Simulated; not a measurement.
# Ni4Zr2, a composed functional: a self-consistent calculation at fixed positions

Program: an electronic-structure code (development build), plane waves with its own PAW datasets. The cell matches entry 1539004 of the Crystallography Open Database, at 1.003 times its volume per atom.

## Input

Lengths are in Å, energies in eV and positions fractional. Keys for the starting density, mixing and convergence are left out.

```yaml
crystal:
  lattice:
    - [0.0, 3.46614966, 3.46614966]
    - [3.46614966, 0.0, 3.46614966]
    - [3.46614966, 3.46614966, 0.0]
  atoms:
    - { symbol: Ni, position: [0.625, 0.625, 0.625] }
    - { symbol: Ni, position: [0.125, 0.625, 0.625] }
    - { symbol: Ni, position: [0.625, 0.625, 0.125] }
    - { symbol: Ni, position: [0.625, 0.125, 0.625] }
    - { symbol: Zr, position: [0.0, 0.0, 0.0] }
    - { symbol: Zr, position: [0.25, 0.25, 0.25] }
kpoints:
  mp_grid: { grid: [5, 5, 5], shift: [0.0, 0.0, 0.0] }
magnetization:
  spin_polarized: false
scf:
  occupations: { method: gaussian, width: 0.053 }
hamiltonian:
  pseudopotentials: { kind: paw }
  xc: { exchange: rpbe, correlation: lda }
basis:
  ecutwfc: 420
```

## Result

- Free energy: -31973.0598 eV per cell, -5328.8433 eV per atom (its zero depends on the PAW datasets)
- Energy extrapolated to zero smearing: -31973.0569 eV per cell
- Valence electrons: 96
- k-points at the start of the run: 10
- Spin: not polarised

Electrons near each atom are the smooth valence density's integral over a sphere (radii in Å: Ni 1.38, Zr 1.40). The spheres may overlap, only waves up to 11 Å⁻¹ are summed, and the values aren't ionic charges.

| Atom | Electrons |
|---|---|
| Ni 1 | 18.07 |
| Ni 2 | 18.07 |
| Ni 3 | 18.07 |
| Ni 4 | 18.07 |
| Zr 5 | 10.03 |
| Zr 6 | 10.03 |

Long-wave Fourier components of the smooth valence density, as its integral over the cell times exp(-iG·r), in electrons:

| h k l | d, Å | Re | Im |
|---|---|---|---|
| 0 0 1 | 4.002 | -13.8 | 13.8 |
| 0 1 0 | 4.002 | -13.8 | 13.8 |
| 1 0 0 | 4.002 | -13.8 | 13.8 |
| 1 1 1 | 4.002 | -13.8 | -13.8 |
| 0 1 -1 | 2.451 | 8.98 | 0.00 |
| 1 0 -1 | 2.451 | 8.98 | 0.00 |
| 1 1 2 | 2.451 | 8.98 | 0.00 |
| 1 2 1 | 2.451 | 8.98 | 0.00 |
| 1 -1 0 | 2.451 | 8.98 | 0.00 |
| 2 1 1 | 2.451 | 8.98 | 0.00 |
| 0 1 2 | 2.090 | 18.8 | 18.8 |
| 0 2 1 | 2.090 | 18.8 | 18.8 |
| 1 0 2 | 2.090 | 18.8 | 18.8 |
| 1 1 -1 | 2.090 | 18.8 | -18.8 |

This state isn't known to be the ground state.
